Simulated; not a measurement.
# AsNH, a composed functional: a self-consistent calculation at fixed positions

Program: an electronic-structure code (development build), plane waves with its own PAW datasets. The system is an isolated atom, molecule or cluster in a periodic box.

## Input

Lengths are in Å, energies in eV and positions fractional. Keys for the starting density, mixing and convergence are left out.

```yaml
crystal:
  lattice:
    - [11.639432, 0.0, 0.0]
    - [0.0, 9.438176, 0.0]
    - [0.0, 0.0, 11.535292]
  atoms:
    - { symbol: As, position: [0.502054502, 0.497426978, 0.506005786] }
    - { symbol: "N", position: [0.399263095, 0.507617189, 0.402867615] }
    - { symbol: H, position: [0.600736905, 0.492382811, 0.597132385] }
kpoints:
  mp_grid: { grid: [1, 1, 1], shift: [0, 0, 0] }
magnetization:
  spin_polarized: true
scf:
  occupations: { method: fermi_dirac, width: 0.0275 }
hamiltonian:
  pseudopotentials: { kind: paw }
  xc:
    exchange: pbe
    correlation: pbe
    exx: { coeff: 0.479, omega: 0.104 }
basis:
  ecutwfc: 420
```

## Result

- Free energy: -5251.4784 eV per cell, -1750.4928 eV per atom (its zero depends on the PAW datasets)
- Energy extrapolated to zero smearing: -5251.4784 eV per cell
- Valence electrons: 21
- k-points at the start of the run: 1
- Spin: collinear
- Total spin moment of the cell: about 1.0 μB

Electrons near each atom are the smooth valence density's integral over a sphere (radii in Å: As 1.40, N 1.02, H 0.66). The spheres may overlap, only waves up to 11 Å⁻¹ are summed, and the values aren't ionic charges. The spin moments are the program's own, from other spheres that don't overlap.

| Atom | Electrons | Spin moment, μB |
|---|---|---|
| As 1 | 14.54 | 0.13 |
| N 2 | 4.61 | -0.49 |
| H 3 | 0.68 | 0.26 |

Long-wave Fourier components of the smooth valence density, as its integral over the cell times exp(-iG·r), in electrons:

| h k l | d, Å | Re | Im |
|---|---|---|---|
| 1 0 0 | 11.639 | -19.1 | -2.27 |
| 0 0 1 | 11.535 | -19.2 | -1.83 |
| 0 1 0 | 9.438 | -20.0 | -0.03 |
| 1 0 1 | 8.193 | 15.6 | 3.10 |
| 1 0 -1 | 8.193 | 19.7 | 0.43 |
| 1 1 0 | 7.331 | 18.4 | 2.21 |
| 1 -1 0 | 7.331 | 18.1 | 2.07 |
| 0 1 1 | 7.305 | 18.5 | 1.79 |
| 0 1 -1 | 7.305 | 18.1 | -1.65 |
| 1 1 1 | 6.187 | -15.2 | -3.09 |
| 1 1 -1 | 6.187 | -18.8 | -0.45 |
| 1 -1 1 | 6.187 | -14.6 | -2.75 |
| 1 -1 -1 | 6.187 | -18.8 | -0.38 |
| 2 0 0 | 5.820 | 14.6 | 3.25 |

This state isn't known to be the ground state.
